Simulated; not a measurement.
# CH4, PBE: a self-consistent calculation at fixed positions

Program: an electronic-structure code (development build), plane waves with its own PAW datasets. The system is an isolated atom, molecule or cluster in a periodic box.

## Input

Lengths are in Å, energies in eV and positions fractional. Keys for the starting density, mixing and convergence are left out.

```yaml
crystal:
  lattice:
    - [10.250154, 0.0, 0.0]
    - [0.0, 10.152155, 0.0]
    - [0.0, 0.0, 10.290474]
  atoms:
    - { symbol: C, position: [0.515722945, 0.478966165, 0.503894836] }
    - { symbol: H, position: [0.559990878, 0.42485713, 0.580853574] }
    - { symbol: H, position: [0.579204825, 0.473504145, 0.419146426] }
    - { symbol: H, position: [0.505918548, 0.57514287, 0.525007993] }
    - { symbol: H, position: [0.420795175, 0.432464239, 0.476828063] }
kpoints:
  mp_grid: { grid: [1, 1, 1], shift: [0.0, 0.0, 0.0] }
magnetization:
  spin_polarized: false
scf:
  occupations: { method: gaussian, width: 0.0112 }
  lower_state_search: "off"
hamiltonian:
  pseudopotentials: { kind: paw }
  xc: pbe
basis:
  ecutwfc: 420
```

## Result

- Free energy: -315.5174 eV per cell, -63.1035 eV per atom (its zero depends on the PAW datasets)
- Energy extrapolated to zero smearing: -315.5174 eV per cell
- Valence electrons: 8
- k-points at the start of the run: 1
- Spin: not polarised

Electrons near each atom are the smooth valence density's integral over a sphere (radii in Å: C 1.06, H 0.66). The spheres may overlap, only waves up to 11 Å⁻¹ are summed, and the values aren't ionic charges.

| Atom | Electrons |
|---|---|
| C 1 | 4.70 |
| H 2 | 0.90 |
| H 3 | 0.87 |
| H 4 | 0.99 |
| H 5 | 0.84 |

Long-wave Fourier components of the smooth valence density, as its integral over the cell times exp(-iG·r), in electrons:

| h k l | d, Å | Re | Im |
|---|---|---|---|
| 0 0 1 | 10.290 | -7.41 | 0.11 |
| 1 0 0 | 10.250 | -7.36 | 0.76 |
| 0 1 0 | 10.152 | -7.34 | -1.06 |
| 1 0 1 | 7.262 | 6.81 | -0.78 |
| 1 0 -1 | 7.262 | 6.86 | -0.51 |
| 0 1 1 | 7.227 | 6.83 | 0.89 |
| 0 1 -1 | 7.227 | 6.79 | 1.01 |
| 1 1 0 | 7.213 | 6.84 | 0.21 |
| 1 -1 0 | 7.213 | 6.68 | -1.65 |
| 1 1 1 | 5.907 | -6.35 | -0.08 |
| 1 1 -1 | 5.907 | -6.33 | -0.36 |
| 1 -1 1 | 5.907 | -6.20 | 1.48 |
| 1 -1 -1 | 5.907 | -6.25 | 1.41 |
| 0 0 2 | 5.145 | 5.93 | -0.19 |

This state isn't known to be the ground state.
